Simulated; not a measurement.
# Ni2F2, PBE: a self-consistent calculation at fixed positions

Program: an electronic-structure code (development build), plane waves with its own PAW datasets. The cell is a known structure type with other elements put in, at an estimated volume. It was generated, and needn't be a real material.

## Input

Lengths are in Å, energies in eV and positions fractional. Keys for the starting density, mixing and convergence are left out.

```yaml
crystal:
  lattice:
    - [1.65964954, 2.87459472, 0.0]
    - [-1.65964954, 2.87459472, 0.0]
    - [0.0, 0.0, 4.01123243]
  atoms:
    - { symbol: Ni, position: [0.0, 0.0, 0.0], spin: 2, spin_axis: [1.0, 0.0, 0.0] }
    - { symbol: Ni, position: [0.0, 0.0, 0.5], spin: 2, spin_axis: [1.0, 0.0, 0.0] }
    - { symbol: F, position: [0.33333, 0.33334, 0.25] }
    - { symbol: F, position: [0.66666, 0.66667, 0.75] }
kpoints:
  mp_grid: { grid: [6, 6, 5], shift: [0.0, 0.0, 0.0] }
magnetization:
  noncollinear: true
  spin_orbit: false
  spin_spiral: { q: [0.0, 0.0, 0.0] }
scf:
  occupations: { method: gaussian, width: 0.0223 }
hamiltonian:
  pseudopotentials: { kind: paw }
  xc: pbe
basis:
  ecutwfc: 420
```

## Result

- Free energy: -13290.8052 eV per cell, -3322.7013 eV per atom (its zero depends on the PAW datasets)
- Energy extrapolated to zero smearing: -13290.8037 eV per cell
- Valence electrons: 50
- k-points at the start of the run: 21
- Spin: spinor wavefunctions

Electrons near each atom are the smooth valence density's integral over a sphere (radii in Å: Ni 1.38, F 0.96). The spheres may overlap, only waves up to 11 Å⁻¹ are summed, and the values aren't ionic charges. The spin moments are the program's own, under a smooth weight round each atom that overlaps its neighbours', so an atom can show some of a neighbour's spin and they needn't add up to the total. Each is in the spiral's frame at its atom.

| Atom | Electrons | Spin moment (x, y, z), μB |
|---|---|---|
| Ni 1 | 18.16 | 1.06, 0.00, 0.00 |
| Ni 2 | 18.16 | 1.06, 0.00, 0.00 |
| F 3 | 6.72 | 0.13, 0.00, 0.00 |
| F 4 | 6.72 | 0.13, 0.00, 0.00 |

Long-wave Fourier components of the smooth valence density, as its integral over the cell times exp(-iG·r), in electrons:

| h k l | d, Å | Re | Im |
|---|---|---|---|
| 0 1 0 | 2.875 | 21.4 | 0.00 |
| 1 0 0 | 2.875 | 21.4 | 0.00 |
| 1 1 0 | 2.875 | 21.4 | 0.00 |
| 0 1 1 | 2.337 | -7.95 | 0.00 |
| 0 1 -1 | 2.337 | 7.95 | 0.00 |
| 1 0 1 | 2.337 | -7.95 | 0.00 |
| 1 0 -1 | 2.337 | 7.95 | 0.00 |
| 1 1 1 | 2.337 | 7.95 | 0.00 |
| 1 1 -1 | 2.337 | -7.95 | 0.00 |
| 0 0 2 | 2.006 | 13.2 | 0.00 |
| 1 -1 0 | 1.660 | 24.1 | 0.00 |
| 2 1 0 | 1.660 | 24.1 | 0.00 |
| 1 2 0 | 1.660 | 24.1 | 0.00 |
| 0 1 2 | 1.645 | 20.7 | 0.00 |

This state isn't known to be the ground state.
